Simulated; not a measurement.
# Y2Ir4, PBE0: a self-consistent calculation at fixed positions

Program: an electronic-structure code (development build), plane waves with its own PAW datasets. The cell is a known structure type with other elements put in, at an estimated volume. It was generated, and needn't be a real material.

## Input

Lengths are in Å, energies in eV and positions fractional. Keys for the starting density, mixing and convergence are left out.

```yaml
crystal:
  lattice:
    - [0.0, 3.706381, 3.706381]
    - [3.706381, 0.0, 3.706381]
    - [3.706381, 3.706381, 0.0]
  atoms:
    - { symbol: "Y", position: [0.0, 0.0, 0.0] }
    - { symbol: "Y", position: [0.25, 0.25, 0.25] }
    - { symbol: Ir, position: [0.625, 0.625, 0.625] }
    - { symbol: Ir, position: [0.125, 0.625, 0.625] }
    - { symbol: Ir, position: [0.625, 0.625, 0.125] }
    - { symbol: Ir, position: [0.625, 0.125, 0.625] }
kpoints:
  mp_grid: { grid: [3, 3, 3], shift: [0, 0, 0] }
magnetization:
  spin_polarized: false
scf:
  occupations: { method: gaussian, width: 0.0155 }
hamiltonian:
  pseudopotentials: { kind: paw }
  xc: pbe0
basis:
  ecutwfc: 420
```

## Result

The hybrid ran on the mesh above. Its free energy and density were then corrected to a 4×4×4 mesh, by adding the change that a PBE run showed between the two meshes.

- Free energy: -55443.4354 eV per cell, -9240.5726 eV per atom (its zero depends on the PAW datasets)
- Valence electrons: 90
- k-points at the start of the run: 4
- Spin: not polarised

Electrons near each atom are the smooth valence density's integral over a sphere (radii in Å: Y 1.40, Ir 1.40). The spheres may overlap, only waves up to 11 Å⁻¹ are summed, and the values aren't ionic charges.

| Atom | Electrons |
|---|---|
| Y 1 | 9.00 |
| Y 2 | 9.00 |
| Ir 3 | 16.33 |
| Ir 4 | 16.33 |
| Ir 5 | 16.33 |
| Ir 6 | 16.33 |

Long-wave Fourier components of the smooth valence density, as its integral over the cell times exp(-iG·r), in electrons:

| h k l | d, Å | Re | Im |
|---|---|---|---|
| 0 0 1 | 4.280 | -11.0 | 11.0 |
| 0 1 0 | 4.280 | -11.0 | 11.0 |
| 1 0 0 | 4.280 | -11.0 | 11.0 |
| 1 1 1 | 4.280 | -11.0 | -11.0 |
| 1 2 1 | 2.621 | 8.63 | 0.00 |
| 2 1 1 | 2.621 | 8.63 | 0.00 |
| 0 1 -1 | 2.621 | 8.63 | 0.00 |
| 1 0 -1 | 2.621 | 8.63 | 0.00 |
| 1 1 2 | 2.621 | 8.63 | 0.00 |
| 1 -1 0 | 2.621 | 8.63 | 0.00 |
| 0 1 2 | 2.235 | 13.2 | 13.2 |
| 0 2 1 | 2.235 | 13.2 | 13.2 |
| 1 0 2 | 2.235 | 13.2 | 13.2 |
| 1 1 -1 | 2.235 | 13.2 | -13.2 |

This state isn't known to be the ground state.
